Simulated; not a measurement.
# Bi2ONa2Pb2, PBE: a self-consistent calculation at fixed positions

Program: an electronic-structure code (development build), plane waves with its own PAW datasets. The cell is a known structure type with other elements put in, at an estimated volume. It was generated, and needn't be a real material.

## Input

Lengths are in Å, energies in eV and positions fractional. Keys for the starting density, mixing and convergence are left out.

```yaml
crystal:
  lattice:
    - [2.813085, 4.872403, 0.0]
    - [-2.813085, 4.872403, 0.0]
    - [0.0, 0.0, 7.584836]
  atoms:
    - { symbol: Bi, position: [0.0, 0.0, 0.28] }
    - { symbol: Bi, position: [0.0, 0.0, 0.72] }
    - { symbol: O, position: [0.0, 0.0, 0.5] }
    - { symbol: Na, position: [0.3333, 0.3334, 0.5] }
    - { symbol: Na, position: [0.6667, 0.6666, 0.5] }
    - { symbol: Pb, position: [0.3333, 0.3334, 0.0] }
    - { symbol: Pb, position: [0.6667, 0.6666, 0.0] }
kpoints:
  mp_grid: { grid: [4, 4, 3], shift: [0.0, 0.0, 0.5] }
magnetization:
  spin_polarized: false
scf:
  occupations: { method: fermi_dirac }
  lower_state_search: "off"
hamiltonian:
  pseudopotentials: { kind: paw }
  xc: pbe
basis:
  ecutwfc: 420
```

## Result

- Free energy: -52137.6578 eV per cell, -7448.2368 eV per atom (its zero depends on the PAW datasets)
- Energy extrapolated to zero smearing: -52137.6071 eV per cell
- Valence electrons: 82
- k-points at the start of the run: 14
- Spin: not polarised

Electrons near each atom are the smooth valence density's integral over a sphere (radii in Å: Bi 1.40, O 0.95, Na 1.40, Pb 1.40). The spheres may overlap, only waves up to 11 Å⁻¹ are summed, and the values aren't ionic charges.

| Atom | Electrons |
|---|---|
| Bi 1 | 13.69 |
| Bi 2 | 13.69 |
| O 3 | 6.39 |
| Na 4 | 8.25 |
| Na 5 | 8.25 |
| Pb 6 | 11.92 |
| Pb 7 | 11.92 |

Long-wave Fourier components of the smooth valence density, as its integral over the cell times exp(-iG·r), in electrons:

| h k l | d, Å | Re | Im |
|---|---|---|---|
| 0 0 1 | 7.585 | -2.39 | 0.00 |
| 0 1 0 | 4.872 | 9.68 | 0.00 |
| 1 0 0 | 4.872 | 9.71 | 0.00 |
| 1 1 0 | 4.872 | 9.71 | 0.00 |
| 0 1 1 | 4.099 | -11.2 | 0.00 |
| 0 1 -1 | 4.099 | -11.2 | 0.00 |
| 1 0 1 | 4.099 | -11.2 | 0.00 |
| 1 0 -1 | 4.099 | -11.2 | 0.00 |
| 1 1 1 | 4.099 | -11.2 | 0.00 |
| 1 1 -1 | 4.099 | -11.2 | 0.00 |
| 0 0 2 | 3.792 | 19.1 | 0.00 |
| 0 1 2 | 2.993 | -24.3 | 0.00 |
| 0 1 -2 | 2.993 | -24.3 | 0.00 |
| 1 0 2 | 2.993 | -24.3 | 0.00 |

This state isn't known to be the ground state.
